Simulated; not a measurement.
# Si2ZrPd2LuKS2, a composed functional +U: a self-consistent calculation at fixed positions

Program: an electronic-structure code (development build), plane waves with its own PAW datasets. The cell is a stack of two films. It was generated, and needn't be a real material.

## Input

Lengths are in Å, energies in eV and positions fractional. Keys for the starting density, mixing and convergence are left out.

```yaml
crystal:
  lattice:
    - [3.951967, -0.013895, 0.02485]
    - [2.002079, -7.36192, 0.08513]
    - [0.04177, -0.065067, 6.637793]
  atoms:
    - { symbol: Si, position: [0.041201, 0.884744, 0.147272] }
    - { symbol: Si, position: [0.354502, 0.297983, 0.233744] }
    - { symbol: Zr, position: [0.623167, 0.617625, 0.184091] }
    - { symbol: Pd, position: [0.869023, 0.157573, 0.115304] }
    - { symbol: Pd, position: [0.482506, 0.978852, 0.275933] }
    - { symbol: Lu, position: [0.708413, 0.357062, 0.532131] }
    - { symbol: K, position: [0.024324, 0.793645, 0.721223] }
    - { symbol: S, position: [0.673921, 0.450631, 0.857715] }
    - { symbol: S, position: [0.284105, 0.10873, 0.650763] }
kpoints:
  mp_grid: { grid: [5, 3, 3], shift: [0.5, 0.5, 0.0] }
magnetization:
  spin_polarized: false
scf:
  occupations: { method: fermi_dirac }
  lower_state_search: "off"
hamiltonian:
  pseudopotentials: { kind: paw }
  xc:
    exchange: { pbe: { weight: 1.0, kappa: 1.187, mu: 0.1723 } }
    correlation: pbesol
  hubbard:
    projectors: all-electron-ortho-atomic
    sites: [{ species: Pd, l: d, u_eff: 1.91 }]
basis:
  ecutwfc: 420
```

## Result

- Free energy: -37335.7910 eV per cell, -4148.4212 eV per atom (its zero depends on the PAW datasets)
- Energy extrapolated to zero smearing: -37335.6945 eV per cell
- Valence electrons: 102
- k-points at the start of the run: 23
- Spin: not polarised

Electrons near each atom are the smooth valence density's integral over a sphere (radii in Å: Si 1.40, Zr 1.40, Pd 1.40, Lu 1.40, K 1.40, S 1.32). The spheres may overlap, only waves up to 11 Å⁻¹ are summed, and the values aren't ionic charges.

| Atom | Electrons |
|---|---|
| Si 1 | 4.41 |
| Si 2 | 3.74 |
| Zr 3 | 10.05 |
| Pd 4 | 17.91 |
| Pd 5 | 17.81 |
| Lu 6 | 23.17 |
| K 7 | 7.90 |
| S 8 | 5.49 |
| S 9 | 5.23 |

Eigenvalues of the Hubbard occupation matrices (for one spin):

- Pd 4 4d: 0.90 0.92 0.93 0.95 0.97
- Pd 5 4d: 0.90 0.92 0.93 0.94 0.96

Long-wave Fourier components of the smooth valence density, as its integral over the cell times exp(-iG·r), in electrons:

| h k l | d, Å | Re | Im |
|---|---|---|---|
| 0 1 0 | 7.354 | 6.27 | -21.0 |
| 0 0 1 | 6.636 | -7.58 | -21.5 |
| 0 1 1 | 4.976 | 8.31 | -7.17 |
| 0 1 -1 | 4.879 | 11.9 | 25.6 |
| 1 1 0 | 3.823 | 21.3 | -17.8 |
| 1 0 0 | 3.810 | -10.4 | 29.2 |
| 0 2 0 | 3.677 | 1.40 | 7.06 |
| 1 1 1 | 3.337 | -10.9 | 11.3 |
| 0 0 2 | 3.318 | -6.92 | -23.8 |
| 1 0 1 | 3.314 | 15.5 | 8.48 |
| 1 0 -1 | 3.294 | 5.00 | -18.4 |
| 1 1 -1 | 3.288 | 6.91 | -5.63 |
| 0 2 1 | 3.243 | -12.9 | -36.7 |
| 0 2 -1 | 3.190 | 14.0 | -14.6 |

This state isn't known to be the ground state.
